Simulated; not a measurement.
# Sb2Os2Tm, r2SCAN: a self-consistent calculation at fixed positions

Program: an electronic-structure code (development build), plane waves with its own PAW datasets. The cell is a known structure type with other elements put in, at an estimated volume. It was generated, and needn't be a real material.

## Input

Lengths are in Å, energies in eV and positions fractional. Keys for the starting density, mixing and convergence are left out.

```yaml
crystal:
  lattice:
    - [0.0, 4.519416, 0.0]
    - [4.519416, 0.0, 0.0]
    - [2.259708, 2.259708, -5.361427]
  atoms:
    - { symbol: Sb, position: [0.375, 0.375, 0.25] }
    - { symbol: Sb, position: [0.625, 0.625, 0.75] }
    - { symbol: Os, position: [0.75, 0.25, 0.5] }
    - { symbol: Os, position: [0.25, 0.75, 0.5] }
    - { symbol: Tm, position: [0.0, 0.0, 0.0] }
kpoints:
  mp_grid: { grid: [4, 4, 4], shift: [0.0, 0.0, 0.0] }
magnetization:
  spin_polarized: false
scf:
  occupations: { method: fermi_dirac }
  lower_state_search: "off"
hamiltonian:
  pseudopotentials: { kind: paw }
  xc: r2scan
basis:
  ecutwfc: 500
```

## Result

- Free energy: -48715.6448 eV per cell, -9743.1290 eV per atom (its zero depends on the PAW datasets)
- Energy extrapolated to zero smearing: -48715.4823 eV per cell
- Valence electrons: 85
- k-points at the start of the run: 13
- Spin: not polarised

Electrons near each atom are the smooth valence density's integral over a sphere (radii in Å: Sb 1.40, Os 1.40, Tm 1.40). The spheres may overlap, only waves up to 11 Å⁻¹ are summed, and the values aren't ionic charges.

| Atom | Electrons |
|---|---|
| Sb 1 | 13.45 |
| Sb 2 | 13.45 |
| Os 3 | 14.85 |
| Os 4 | 14.85 |
| Tm 5 | 20.75 |

Long-wave Fourier components of the smooth valence density, as its integral over the cell times exp(-iG·r), in electrons:

| h k l | d, Å | Re | Im |
|---|---|---|---|
| 0 0 1 | 5.361 | -6.82 | 0.00 |
| 0 1 0 | 4.165 | 2.75 | 0.00 |
| 0 1 1 | 4.165 | 2.75 | 0.00 |
| 1 0 0 | 4.165 | 2.75 | 0.00 |
| 1 0 1 | 4.165 | 2.75 | 0.00 |
| 1 1 1 | 3.196 | 15.5 | 0.00 |
| 1 -1 0 | 3.196 | 15.5 | 0.00 |
| 0 1 2 | 2.804 | 26.9 | 0.00 |
| 0 1 -1 | 2.804 | 26.9 | 0.00 |
| 1 0 2 | 2.804 | 26.9 | 0.00 |
| 1 0 -1 | 2.804 | 26.9 | 0.00 |
| 1 1 0 | 2.745 | 31.5 | 0.00 |
| 1 1 2 | 2.745 | 31.5 | 0.00 |
| 1 -1 1 | 2.745 | 31.5 | 0.00 |

This state isn't known to be the ground state.
